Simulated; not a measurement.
# LiF, a composed functional: a self-consistent calculation at fixed positions

Program: an electronic-structure code (development build), plane waves with its own PAW datasets. The system is an isolated atom, molecule or cluster in a periodic box.

## Input

Lengths are in Å, energies in eV and positions fractional. Keys for the starting density, mixing and convergence are left out.

```yaml
crystal:
  lattice:
    - [9.361091, 0.0, 0.0]
    - [0.0, 11.031588, 0.0]
    - [0.0, 0.0, 10.197551]
  atoms:
    - { symbol: Li, position: [0.099649, 0.509305, 0.584694] }
    - { symbol: F, position: [0.184449, 0.622704, 0.663128] }
kpoints:
  mp_grid: { grid: [1, 1, 1], shift: [0.0, 0.0, 0.0] }
magnetization:
  spin_polarized: false
scf:
  occupations: { method: fermi_dirac }
  lower_state_search: "off"
hamiltonian:
  pseudopotentials: { kind: paw }
  xc: { exchange: rpbe, correlation: vwn5 }
basis:
  ecutwfc: 420
```

## Result

- Free energy: -1028.9404 eV per cell, -514.4702 eV per atom (its zero depends on the PAW datasets)
- Energy extrapolated to zero smearing: -1028.9404 eV per cell
- Valence electrons: 10
- k-points at the start of the run: 1
- Spin: not polarised

Electrons near each atom are the smooth valence density's integral over a sphere (radii in Å: Li 1.40, F 0.96). The spheres may overlap, only waves up to 11 Å⁻¹ are summed, and the values aren't ionic charges.

| Atom | Electrons |
|---|---|
| Li 1 | 3.24 |
| F 2 | 6.67 |

Long-wave Fourier components of the smooth valence density, as its integral over the cell times exp(-iG·r), in electrons:

| h k l | d, Å | Re | Im |
|---|---|---|---|
| 0 1 0 | 11.032 | -7.62 | 5.44 |
| 0 0 1 | 10.198 | -5.78 | 7.56 |
| 1 0 0 | 9.361 | 4.74 | -8.15 |
| 0 1 1 | 7.488 | 0.13 | -8.41 |
| 0 1 -1 | 7.488 | 8.99 | 2.81 |
| 1 1 0 | 7.138 | 0.93 | 8.25 |
| 1 -1 0 | 7.138 | -8.54 | 3.90 |
| 1 0 1 | 6.896 | 3.36 | 7.92 |
| 1 0 -1 | 6.896 | -9.29 | 1.17 |
| 1 1 1 | 5.848 | -6.32 | -3.36 |
| 1 1 -1 | 5.848 | 6.44 | -5.89 |
| 1 -1 1 | 5.848 | 2.05 | -8.83 |
| 1 -1 -1 | 5.848 | 7.77 | 4.14 |
| 0 2 0 | 5.516 | 2.29 | -7.30 |

This state isn't known to be the ground state.
